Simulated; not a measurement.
# Hg2Pd2Tl3Cl3, PBE: a self-consistent calculation at fixed positions

Program: an electronic-structure code (development build), plane waves with its own PAW datasets. The cell is a stack of two films. It was generated, and needn't be a real material.

## Input

Lengths are in Å, energies in eV and positions fractional. Keys for the starting density, mixing and convergence are left out.

```yaml
crystal:
  lattice:
    - [3.651939, 0.00247, 0.004371]
    - [0.002655, 3.928038, -0.001795]
    - [0.018742, -0.007158, 15.73187]
  atoms:
    - { symbol: Hg, position: [0.391767, 0.707468, 0.06915] }
    - { symbol: Pd, position: [0.958013, 0.756666, 0.209063] }
    - { symbol: Pd, position: [0.938487, 0.226833, 0.062535] }
    - { symbol: Hg, position: [0.412669, 0.143547, 0.213816] }
    - { symbol: Tl, position: [0.609616, 0.931461, 0.347763] }
    - { symbol: Tl, position: [0.609264, 0.925786, 0.584028] }
    - { symbol: Tl, position: [0.569027, 0.884967, 0.828366] }
    - { symbol: Cl, position: [0.07017, 0.384933, 0.487589] }
    - { symbol: Cl, position: [0.098074, 0.403927, 0.692723] }
    - { symbol: Cl, position: [0.155227, 0.417495, 0.926253] }
kpoints:
  mp_grid: { grid: [5, 5, 2], shift: [0.5, 0.0, 0.0] }
magnetization:
  spin_polarized: false
scf:
  occupations: { method: fermi_dirac }
hamiltonian:
  pseudopotentials: { kind: paw }
  xc: pbe
basis:
  ecutwfc: 420
```

## Result

- Free energy: -79144.2031 eV per cell, -7914.4203 eV per atom (its zero depends on the PAW datasets)
- Energy extrapolated to zero smearing: -79144.1599 eV per cell
- Valence electrons: 136
- k-points at the start of the run: 26
- Spin: not polarised

Electrons near each atom are the smooth valence density's integral over a sphere (radii in Å: Hg 1.40, Pd 1.40, Tl 1.40, Cl 1.28). The spheres may overlap, only waves up to 11 Å⁻¹ are summed, and the values aren't ionic charges.

| Atom | Electrons |
|---|---|
| Hg 1 | 18.80 |
| Pd 2 | 17.70 |
| Pd 3 | 17.40 |
| Hg 4 | 19.15 |
| Tl 5 | 11.42 |
| Tl 6 | 11.18 |
| Tl 7 | 11.16 |
| Cl 8 | 6.17 |
| Cl 9 | 6.17 |
| Cl 10 | 6.27 |

Long-wave Fourier components of the smooth valence density, as its integral over the cell times exp(-iG·r), in electrons:

| h k l | d, Å | Re | Im |
|---|---|---|---|
| 0 0 1 | 15.732 | 27.7 | -35.1 |
| 0 0 2 | 7.866 | -6.73 | -30.1 |
| 0 0 3 | 5.244 | -10.8 | 1.65 |
| 0 0 4 | 3.933 | 3.06 | -15.2 |
| 0 1 0 | 3.928 | 18.6 | 8.00 |
| 0 1 -1 | 3.812 | -8.24 | 11.1 |
| 0 1 1 | 3.810 | -4.22 | -10.0 |
| 1 0 0 | 3.652 | -8.29 | -2.16 |
| 1 0 1 | 3.559 | 0.98 | -11.5 |
| 1 0 -1 | 3.555 | 7.61 | -9.47 |
| 0 1 -2 | 3.515 | -13.2 | -8.19 |
| 0 1 2 | 3.513 | -15.4 | -4.40 |
| 1 0 2 | 3.315 | 0.26 | -8.66 |
| 1 0 -2 | 3.309 | 12.7 | 5.48 |

This state isn't known to be the ground state.
